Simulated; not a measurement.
# O4N4Nb4, a composed functional: a self-consistent calculation at fixed positions

Program: an electronic-structure code (development build), plane waves with its own PAW datasets. The cell is disordered. It was generated, and needn't be a real material.

## Input

Lengths are in Å, energies in eV and positions fractional. Keys for the starting density, mixing and convergence are left out.

```yaml
crystal:
  lattice:
    - [5.392551, 0.281131, -0.160108]
    - [0.082836, 5.088928, -0.219389]
    - [-0.282955, -0.254692, 5.108286]
  atoms:
    - { symbol: O, position: [0.405574, 0.097514, 0.98486] }
    - { symbol: O, position: [0.413381, 0.781993, 0.837685] }
    - { symbol: O, position: [0.113537, 0.605609, 0.730522] }
    - { symbol: O, position: [0.025749, 0.137854, 0.92894] }
    - { symbol: "N", position: [0.21276, 0.990363, 0.550166] }
    - { symbol: "N", position: [0.41786, 0.002789, 0.301371] }
    - { symbol: "N", position: [0.272875, 0.321545, 0.620835] }
    - { symbol: "N", position: [0.141324, 0.831303, 0.999935] }
    - { symbol: Nb, position: [0.376879, 0.544488, 0.270764] }
    - { symbol: Nb, position: [0.663898, 0.386528, 0.823398] }
    - { symbol: Nb, position: [0.765775, 0.851523, 0.570771] }
    - { symbol: Nb, position: [0.910114, 0.313434, 0.338222] }
kpoints:
  mp_grid: { grid: [4, 4, 4], shift: [0.0, 0.0, 0.5] }
magnetization:
  spin_polarized: false
scf:
  occupations: { method: fermi_dirac, width: 0.0163 }
  lower_state_search: "off"
hamiltonian:
  pseudopotentials: { kind: paw }
  xc: { exchange: { b88: 0.83, pbe: 0.17 }, correlation: lyp }
basis:
  ecutwfc: 420
```

## Result

- Free energy: -22044.3549 eV per cell, -1837.0296 eV per atom (its zero depends on the PAW datasets)
- Energy extrapolated to zero smearing: -22044.3523 eV per cell
- Valence electrons: 96
- k-points at the start of the run: 32
- Spin: not polarised

Electrons near each atom are the smooth valence density's integral over a sphere (radii in Å: O 0.95, N 1.02, Nb 1.40). The spheres may overlap, only waves up to 11 Å⁻¹ are summed, and the values aren't ionic charges.

| Atom | Electrons |
|---|---|
| O 1 | 5.53 |
| O 2 | 5.56 |
| O 3 | 5.58 |
| O 4 | 5.55 |
| N 5 | 4.60 |
| N 6 | 4.66 |
| N 7 | 4.75 |
| N 8 | 4.60 |
| Nb 9 | 11.23 |
| Nb 10 | 11.34 |
| Nb 11 | 11.22 |
| Nb 12 | 11.32 |

Long-wave Fourier components of the smooth valence density, as its integral over the cell times exp(-iG·r), in electrons:

| h k l | d, Å | Re | Im |
|---|---|---|---|
| 1 0 0 | 5.371 | -3.36 | -6.79 |
| 0 0 1 | 5.083 | -3.29 | 7.65 |
| 0 1 0 | 5.062 | -1.74 | -3.66 |
| 1 0 -1 | 3.852 | -0.87 | -7.76 |
| 1 1 0 | 3.803 | 7.23 | -8.00 |
| 0 1 -1 | 3.756 | 6.54 | -5.61 |
| 1 -1 0 | 3.575 | -3.46 | 2.22 |
| 1 0 1 | 3.551 | -8.30 | -4.89 |
| 0 1 1 | 3.439 | -3.20 | -0.81 |
| 1 1 -1 | 3.244 | 14.1 | -4.16 |
| 1 -1 1 | 2.935 | 2.47 | -6.31 |
| 1 -1 -1 | 2.913 | -13.9 | -10.8 |
| 1 1 1 | 2.879 | 5.81 | -5.97 |
| 2 0 0 | 2.686 | -2.64 | 8.09 |

This state isn't known to be the ground state.
